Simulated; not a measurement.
# Ca2Pd6O7H, r2SCAN: a self-consistent calculation at fixed positions

Program: an electronic-structure code (development build), plane waves with its own PAW datasets. The cell is a crystal's, with a point defect. It was generated, and needn't be a real material.

## Input

Lengths are in Å, energies in eV and positions fractional. Keys for the starting density, mixing and convergence are left out.

```yaml
crystal:
  lattice:
    - [5.923474, 0.08093, -0.084873]
    - [0.08093, 5.721741, -0.167824]
    - [-0.084873, -0.167824, 5.696429]
  atoms:
    - { symbol: Ca, position: [0.003942, 0.981893, 0.986366] }
    - { symbol: Ca, position: [0.51106, 0.525889, 0.519821] }
    - { symbol: Pd, position: [0.250493, 0.046374, 0.4974] }
    - { symbol: Pd, position: [0.447877, 0.746717, 0.978605] }
    - { symbol: Pd, position: [0.743526, 0.9792, 0.490202] }
    - { symbol: Pd, position: [0.509008, 0.286563, 0.010341] }
    - { symbol: Pd, position: [0.98789, 0.49637, 0.761996] }
    - { symbol: Pd, position: [0.007342, 0.491169, 0.263392] }
    - { symbol: O, position: [0.240349, 0.23759, 0.254933] }
    - { symbol: O, position: [0.224941, 0.7209, 0.746996] }
    - { symbol: O, position: [0.754157, 0.750818, 0.301431] }
    - { symbol: O, position: [0.764893, 0.274922, 0.75039] }
    - { symbol: O, position: [0.758541, 0.748821, 0.735919] }
    - { symbol: O, position: [0.733294, 0.255379, 0.249981] }
    - { symbol: H, position: [0.250307, 0.235841, 0.755799] }
    - { symbol: O, position: [0.277399, 0.71449, 0.256482] }
kpoints:
  mp_grid: { grid: [3, 3, 3], shift: [0.5, 0.0, 0.5] }
magnetization:
  spin_polarized: false
scf:
  occupations: { method: fermi_dirac }
  lower_state_search: "off"
hamiltonian:
  pseudopotentials: { kind: paw }
  xc: r2scan
basis:
  ecutwfc: 500
```

## Result

- Free energy: -49549.2448 eV per cell, -3096.8278 eV per atom (its zero depends on the PAW datasets)
- Energy extrapolated to zero smearing: -49549.1756 eV per cell
- Valence electrons: 171
- k-points at the start of the run: 14
- Spin: not polarised

Electrons near each atom are the smooth valence density's integral over a sphere (radii in Å: Ca 1.40, Pd 1.40, O 0.95, H 0.66). The spheres may overlap, only waves up to 11 Å⁻¹ are summed, and the values aren't ionic charges.

| Atom | Electrons |
|---|---|
| Ca 1 | 8.51 |
| Ca 2 | 8.69 |
| Pd 3 | 17.61 |
| Pd 4 | 17.72 |
| Pd 5 | 18.29 |
| Pd 6 | 17.49 |
| Pd 7 | 17.91 |
| Pd 8 | 17.51 |
| O 9 | 5.78 |
| O 10 | 5.80 |
| O 11 | 5.93 |
| O 12 | 5.74 |
| O 13 | 5.74 |
| O 14 | 5.70 |
| H 15 | 0.65 |
| O 16 | 5.69 |

Long-wave Fourier components of the smooth valence density, as its integral over the cell times exp(-iG·r), in electrons:

| h k l | d, Å | Re | Im |
|---|---|---|---|
| 1 0 0 | 5.920 | 0.70 | 1.41 |
| 0 1 0 | 5.713 | -7.48 | 3.43 |
| 0 0 1 | 5.687 | -2.99 | -2.78 |
| 1 1 0 | 4.166 | -7.98 | -1.21 |
| 1 0 -1 | 4.160 | -7.80 | -7.19 |
| 0 1 -1 | 4.153 | -8.86 | 1.87 |
| 1 -1 0 | 4.057 | -14.5 | 0.83 |
| 1 0 1 | 4.045 | -17.8 | -4.30 |
| 0 1 1 | 3.918 | -24.4 | -2.01 |
| 1 1 -1 | 3.465 | 12.1 | -3.30 |
| 1 -1 1 | 3.338 | -6.36 | -6.17 |
| 1 -1 -1 | 3.269 | -9.52 | 1.18 |
| 1 1 1 | 3.266 | 18.8 | 6.90 |
| 2 0 0 | 2.960 | 0.93 | 4.68 |

This state isn't known to be the ground state.
